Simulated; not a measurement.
# Co8B2Nd2, PBE: a self-consistent calculation at fixed positions

Program: an electronic-structure code (development build), plane waves with its own PAW datasets. The cell is a slab in vacuum. It was generated, and needn't be a real material.

## Input

Lengths are in Å, energies in eV and positions fractional. Keys for the starting density, mixing and convergence are left out.

```yaml
crystal:
  lattice:
    - [5.064246, 0.0, 0.0]
    - [0.12088, 7.070427, 0.0]
    - [0.0, 0.0, 14.866702]
  atoms:
    - { symbol: Co, position: [0.580476, 0.006846, 0.141765] }
    - { symbol: Co, position: [0.089293, 0.984306, 0.260189] }
    - { symbol: B, position: [0.603071, 0.482434, 0.154786] }
    - { symbol: B, position: [0.115113, 0.497252, 0.259172] }
    - { symbol: Co, position: [0.853023, 0.307394, 0.213358] }
    - { symbol: Co, position: [0.339184, 0.279655, 0.210257] }
    - { symbol: Co, position: [0.55885, 0.286693, 0.050966] }
    - { symbol: Co, position: [0.585711, 0.720744, 0.053542] }
    - { symbol: Co, position: [0.341666, 0.716146, 0.201238] }
    - { symbol: Co, position: [0.81106, 0.678481, 0.20722] }
    - { symbol: Nd, position: [0.078799, 0.996137, 0.054376] }
    - { symbol: Nd, position: [0.0736, 0.481786, 0.0522] }
kpoints:
  mp_grid: { grid: [4, 3, 1], shift: [0.5, 0.0, 0.0] }
magnetization:
  spin_polarized: false
scf:
  occupations: { method: fermi_dirac }
  lower_state_search: "off"
hamiltonian:
  pseudopotentials: { kind: paw }
  xc: pbe
basis:
  ecutwfc: 420
```

## Result

- Free energy: -55971.3604 eV per cell, -4664.2800 eV per atom (its zero depends on the PAW datasets)
- Energy extrapolated to zero smearing: -55970.4498 eV per cell
- Valence electrons: 170
- k-points at the start of the run: 6
- Spin: not polarised

Electrons near each atom are the smooth valence density's integral over a sphere (radii in Å: Co 1.39, B 1.15, Nd 1.40). The spheres may overlap, only waves up to 11 Å⁻¹ are summed, and the values aren't ionic charges.

| Atom | Electrons |
|---|---|
| Co 1 | 16.57 |
| Co 2 | 16.18 |
| B 3 | 3.09 |
| B 4 | 2.66 |
| Co 5 | 16.85 |
| Co 6 | 16.78 |
| Co 7 | 16.56 |
| Co 8 | 16.48 |
| Co 9 | 16.73 |
| Co 10 | 16.83 |
| Nd 11 | 11.53 |
| Nd 12 | 11.58 |

Long-wave Fourier components of the smooth valence density, as its integral over the cell times exp(-iG·r), in electrons:

| h k l | d, Å | Re | Im |
|---|---|---|---|
| 0 0 1 | 14.867 | 85.5 | -120 |
| 0 0 2 | 7.433 | -34.0 | -83.0 |
| 0 1 0 | 7.070 | 1.13 | -1.03 |
| 0 1 1 | 6.385 | -3.59 | -3.71 |
| 0 1 -1 | 6.385 | -3.00 | 2.95 |
| 0 1 2 | 5.123 | -3.64 | 1.14 |
| 0 1 -2 | 5.123 | -5.49 | -1.54 |
| 1 0 0 | 5.064 | -11.2 | 3.64 |
| 0 0 3 | 4.956 | -27.8 | 9.08 |
| 1 0 1 | 4.793 | -20.5 | 10.5 |
| 1 0 -1 | 4.793 | -19.0 | 7.79 |
| 1 0 2 | 4.185 | -6.99 | 31.8 |
| 1 0 -2 | 4.185 | -28.2 | -13.1 |
| 1 1 0 | 4.150 | -0.41 | -9.73 |

This state isn't known to be the ground state.
